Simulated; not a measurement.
# NaScTe2, a composed functional: a self-consistent calculation at fixed positions

Program: an electronic-structure code (development build), plane waves with its own PAW datasets. The cell is strained, with displaced atoms. It was generated, and needn't be a real material.

## Input

Lengths are in Å, energies in eV and positions fractional. Keys for the starting density, mixing and convergence are left out.

```yaml
crystal:
  lattice:
    - [4.1324, 0.009381, -0.001203]
    - [-2.058076, 3.566047, 0.008893]
    - [-2.065633, 1.202589, 7.435805]
  atoms:
    - { symbol: Na, position: [0.049274, 0.885868, 0.973731] }
    - { symbol: Sc, position: [0.540501, 0.551637, 0.476586] }
    - { symbol: Te, position: [0.260141, 0.68513, 0.728362] }
    - { symbol: Te, position: [0.699335, 0.275128, 0.284974] }
kpoints:
  mp_grid: { grid: [5, 5, 3], shift: [0.0, 0.5, 0.5] }
magnetization:
  spin_polarized: false
scf:
  occupations: { method: fermi_dirac }
  lower_state_search: "off"
hamiltonian:
  pseudopotentials: { kind: paw }
  xc: { exchange: rpw86, correlation: lda }
basis:
  ecutwfc: 420
```

## Result

- Free energy: -17870.3763 eV per cell, -4467.5941 eV per atom (its zero depends on the PAW datasets)
- Energy extrapolated to zero smearing: -17870.3756 eV per cell
- Valence electrons: 52
- k-points at the start of the run: 38
- Spin: not polarised

Electrons near each atom are the smooth valence density's integral over a sphere (radii in Å: Na 1.40, Sc 1.40, Te 1.40). The spheres may overlap, only waves up to 11 Å⁻¹ are summed, and the values aren't ionic charges.

| Atom | Electrons |
|---|---|
| Na 1 | 8.32 |
| Sc 2 | 9.67 |
| Te 3 | 14.32 |
| Te 4 | 14.43 |

Long-wave Fourier components of the smooth valence density, as its integral over the cell times exp(-iG·r), in electrons:

| h k l | d, Å | Re | Im |
|---|---|---|---|
| 0 0 1 | 7.432 | -6.55 | 0.22 |
| 0 0 2 | 3.716 | -7.08 | 6.23 |
| 1 0 0 | 3.539 | -4.32 | -0.85 |
| 1 -1 -1 | 3.526 | 8.57 | -5.42 |
| 0 1 0 | 3.523 | -7.46 | 6.17 |
| 1 0 -1 | 3.410 | -6.74 | -9.28 |
| 0 1 1 | 3.405 | -7.49 | 2.60 |
| 1 -1 0 | 3.397 | -8.17 | -5.55 |
| 1 0 1 | 3.017 | 32.0 | -0.02 |
| 1 -1 -2 | 3.010 | 20.3 | -6.79 |
| 0 1 -1 | 3.000 | 29.9 | 3.73 |
| 0 1 2 | 2.794 | 7.82 | 6.25 |
| 1 0 -2 | 2.791 | 9.11 | 1.20 |
| 1 -1 1 | 2.783 | -6.76 | -5.96 |

This state isn't known to be the ground state.
